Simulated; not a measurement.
# Pb2H4, a composed functional: a self-consistent calculation at fixed positions

Program: an electronic-structure code (development build), plane waves with its own PAW datasets. The cell is a known structure type with other elements put in, then strained and with its atoms displaced. It was generated, and needn't be a real material.

## Input

Lengths are in Å, energies in eV and positions fractional. Keys for the starting density, mixing and convergence are left out.

```yaml
crystal:
  lattice:
    - [5.385041, 0.002345, 0.00931]
    - [0.002345, 5.299578, 0.023697]
    - [0.006165, 0.01569, 3.516698]
  atoms:
    - { symbol: Pb, position: [0.009082, 0.991362, 0.97572] }
    - { symbol: Pb, position: [0.548672, 0.556591, 0.522153] }
    - { symbol: H, position: [0.332779, 0.288928, 0.027485] }
    - { symbol: H, position: [0.189665, 0.802352, 0.462964] }
    - { symbol: H, position: [0.674669, 0.658561, 0.928496] }
    - { symbol: H, position: [0.830143, 0.191868, 0.486741] }
kpoints:
  mp_grid: { grid: [4, 4, 5], shift: [0.5, 0.0, 0.0] }
magnetization:
  spin_polarized: false
scf:
  occupations: { method: fermi_dirac }
  lower_state_search: "off"
hamiltonian:
  pseudopotentials: { kind: paw }
  xc: { exchange: rpw86, correlation: none }
basis:
  ecutwfc: 420
```

## Result

- Free energy: -23764.3569 eV per cell, -3960.7262 eV per atom (its zero depends on the PAW datasets)
- Energy extrapolated to zero smearing: -23764.3362 eV per cell
- Valence electrons: 32
- k-points at the start of the run: 40
- Spin: not polarised

Electrons near each atom are the smooth valence density's integral over a sphere (radii in Å: Pb 1.40, H 0.66). The spheres may overlap, only waves up to 11 Å⁻¹ are summed, and the values aren't ionic charges.

| Atom | Electrons |
|---|---|
| Pb 1 | 11.91 |
| Pb 2 | 12.04 |
| H 3 | 0.60 |
| H 4 | 0.64 |
| H 5 | 0.75 |
| H 6 | 0.63 |

Long-wave Fourier components of the smooth valence density, as its integral over the cell times exp(-iG·r), in electrons:

| h k l | d, Å | Re | Im |
|---|---|---|---|
| 1 0 0 | 5.385 | 0.39 | 2.62 |
| 0 1 0 | 5.299 | 0.56 | 4.23 |
| 1 1 0 | 3.779 | 16.9 | -5.76 |
| 1 -1 0 | 3.776 | 18.6 | -0.79 |
| 0 0 1 | 3.517 | -0.09 | 2.38 |
| 1 0 1 | 2.949 | 12.1 | -2.55 |
| 0 1 1 | 2.942 | 12.3 | -2.24 |
| 1 0 -1 | 2.940 | 13.5 | -2.58 |
| 0 1 -1 | 2.918 | 13.5 | -2.20 |
| 2 0 0 | 2.692 | 10.4 | -4.40 |
| 0 2 0 | 2.650 | 9.45 | -3.88 |
| 1 1 1 | 2.586 | -0.01 | 5.14 |
| 1 -1 -1 | 2.578 | 2.18 | -3.48 |
| 1 -1 1 | 2.568 | 2.20 | 0.80 |

This state isn't known to be the ground state.
